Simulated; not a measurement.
# Hf2Se6Fe2, r2SCAN: a self-consistent calculation at fixed positions

Program: an electronic-structure code (development build), plane waves with its own PAW datasets. The cell is a known structure type with other elements put in, then strained and with its atoms displaced. It was generated, and needn't be a real material.

## Input

Lengths are in Å, energies in eV and positions fractional. Keys for the starting density, mixing and convergence are left out.

```yaml
crystal:
  lattice:
    - [6.881645, -0.06532, 0.178299]
    - [-0.031968, 3.605539, 0.101448]
    - [-2.812305, 0.2923, 8.841133]
  atoms:
    - { symbol: Hf, position: [0.304962, 0.347248, 0.286699] }
    - { symbol: Hf, position: [0.64006, 0.859281, 0.680228] }
    - { symbol: Se, position: [0.914749, 0.355403, 0.199716] }
    - { symbol: Se, position: [0.078681, 0.873198, 0.83178] }
    - { symbol: Se, position: [0.473823, 0.921904, 0.138881] }
    - { symbol: Se, position: [0.530921, 0.448603, 0.832683] }
    - { symbol: Se, position: [0.751775, 0.385011, 0.494099] }
    - { symbol: Se, position: [0.298226, 0.811293, 0.47472] }
    - { symbol: Fe, position: [0.115526, 0.807708, 0.103115] }
    - { symbol: Fe, position: [0.882402, 0.397691, 0.909333] }
kpoints:
  mp_grid: { grid: [3, 5, 2], shift: [0.0, 0.5, 0.5] }
magnetization:
  spin_polarized: false
scf:
  occupations: { method: fermi_dirac, width: 0.1067 }
  lower_state_search: "off"
hamiltonian:
  pseudopotentials: { kind: paw }
  xc: r2scan
basis:
  ecutwfc: 500
```

## Result

- Free energy: -73310.9168 eV per cell, -7331.0917 eV per atom (its zero depends on the PAW datasets)
- Energy extrapolated to zero smearing: -73310.7769 eV per cell
- Valence electrons: 180
- k-points at the start of the run: 15
- Spin: not polarised

Electrons near each atom are the smooth valence density's integral over a sphere (radii in Å: Hf 1.40, Se 1.40, Fe 1.40). The spheres may overlap, only waves up to 11 Å⁻¹ are summed, and the values aren't ionic charges.

| Atom | Electrons |
|---|---|
| Hf 1 | 24.25 |
| Hf 2 | 24.15 |
| Se 3 | 15.02 |
| Se 4 | 15.00 |
| Se 5 | 15.07 |
| Se 6 | 15.41 |
| Se 7 | 14.99 |
| Se 8 | 15.33 |
| Fe 9 | 15.92 |
| Fe 10 | 15.73 |

Long-wave Fourier components of the smooth valence density, as its integral over the cell times exp(-iG·r), in electrons:

| h k l | d, Å | Re | Im |
|---|---|---|---|
| 0 0 1 | 8.900 | 8.25 | -5.33 |
| 1 0 0 | 6.612 | -8.57 | -2.27 |
| 1 0 -1 | 6.196 | 65.4 | 3.80 |
| 1 0 1 | 4.717 | -16.5 | -11.2 |
| 0 0 2 | 4.450 | -23.7 | -0.62 |
| 1 0 -2 | 4.284 | -0.20 | -3.23 |
| 0 1 0 | 3.600 | -8.86 | 7.60 |
| 2 0 -1 | 3.425 | 5.21 | -16.5 |
| 0 1 1 | 3.408 | -24.4 | 9.44 |
| 2 0 0 | 3.306 | -2.74 | 0.27 |
| 1 0 2 | 3.292 | 21.0 | 14.8 |
| 0 1 -1 | 3.272 | 23.7 | -8.69 |
| 1 -1 -1 | 3.170 | -6.78 | -27.5 |
| 1 -1 0 | 3.163 | -22.1 | -7.77 |

This state isn't known to be the ground state.
